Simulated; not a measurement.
# Ge3CuF6, r2SCAN: a self-consistent calculation at fixed positions

Program: an electronic-structure code (development build), plane waves with its own PAW datasets. The cell is a known structure type with other elements put in, at an estimated volume. It was generated, and needn't be a real material.

## Input

Lengths are in Å, energies in eV and positions fractional. Keys for the starting density, mixing and convergence are left out.

```yaml
crystal:
  lattice:
    - [0.0, 3.96337742, 3.96337742]
    - [3.96337742, 0.0, 3.96337742]
    - [3.96337742, 3.96337742, 0.0]
  atoms:
    - { symbol: Ge, position: [0.25, 0.25, 0.25] }
    - { symbol: Ge, position: [0.75, 0.75, 0.75] }
    - { symbol: Ge, position: [0.0, 0.0, 0.0] }
    - { symbol: Cu, position: [0.5, 0.5, 0.5] }
    - { symbol: F, position: [0.3076, 0.6924, 0.3076] }
    - { symbol: F, position: [0.3076, 0.6924, 0.6924] }
    - { symbol: F, position: [0.6924, 0.3076, 0.6924] }
    - { symbol: F, position: [0.6924, 0.3076, 0.3076] }
    - { symbol: F, position: [0.3076, 0.3076, 0.6924] }
    - { symbol: F, position: [0.6924, 0.6924, 0.3076] }
kpoints:
  mp_grid: { grid: [4, 4, 4], shift: [0.0, 0.0, 0.0] }
magnetization:
  spin_polarized: false
scf:
  occupations: { method: fermi_dirac }
  lower_state_search: "off"
hamiltonian:
  pseudopotentials: { kind: paw }
  xc: r2scan
basis:
  ecutwfc: 500
```

## Result

- Free energy: -24378.0786 eV per cell, -2437.8079 eV per atom (its zero depends on the PAW datasets)
- Energy extrapolated to zero smearing: -24377.9887 eV per cell
- Valence electrons: 103
- k-points at the start of the run: 8
- Spin: not polarised

Electrons near each atom are the smooth valence density's integral over a sphere (radii in Å: Ge 1.40, Cu 1.40, F 0.96). The spheres may overlap, only waves up to 11 Å⁻¹ are summed, and the values aren't ionic charges.

| Atom | Electrons |
|---|---|
| Ge 1 | 12.19 |
| Ge 2 | 12.19 |
| Ge 3 | 12.39 |
| Cu 4 | 28.66 |
| F 5 | 7.03 |
| F 6 | 7.03 |
| F 7 | 7.03 |
| F 8 | 7.03 |
| F 9 | 7.03 |
| F 10 | 7.03 |

Long-wave Fourier components of the smooth valence density, as its integral over the cell times exp(-iG·r), in electrons:

| h k l | d, Å | Re | Im |
|---|---|---|---|
| 0 0 1 | 4.577 | -18.3 | 0.00 |
| 0 1 0 | 4.577 | -18.3 | 0.00 |
| 1 0 0 | 4.577 | -18.3 | 0.00 |
| 1 1 1 | 4.577 | -18.3 | 0.00 |
| 0 1 1 | 3.963 | 20.3 | 0.00 |
| 1 0 1 | 3.963 | 20.3 | 0.00 |
| 1 1 0 | 3.963 | 20.3 | 0.00 |
| 0 1 -1 | 2.803 | 36.1 | 0.00 |
| 1 0 -1 | 2.803 | 36.1 | 0.00 |
| 1 1 2 | 2.803 | 36.1 | 0.00 |
| 1 2 1 | 2.803 | 36.1 | 0.00 |
| 1 -1 0 | 2.803 | 36.1 | 0.00 |
| 2 1 1 | 2.803 | 36.1 | 0.00 |
| 0 1 2 | 2.390 | -2.70 | 0.00 |

This state isn't known to be the ground state.
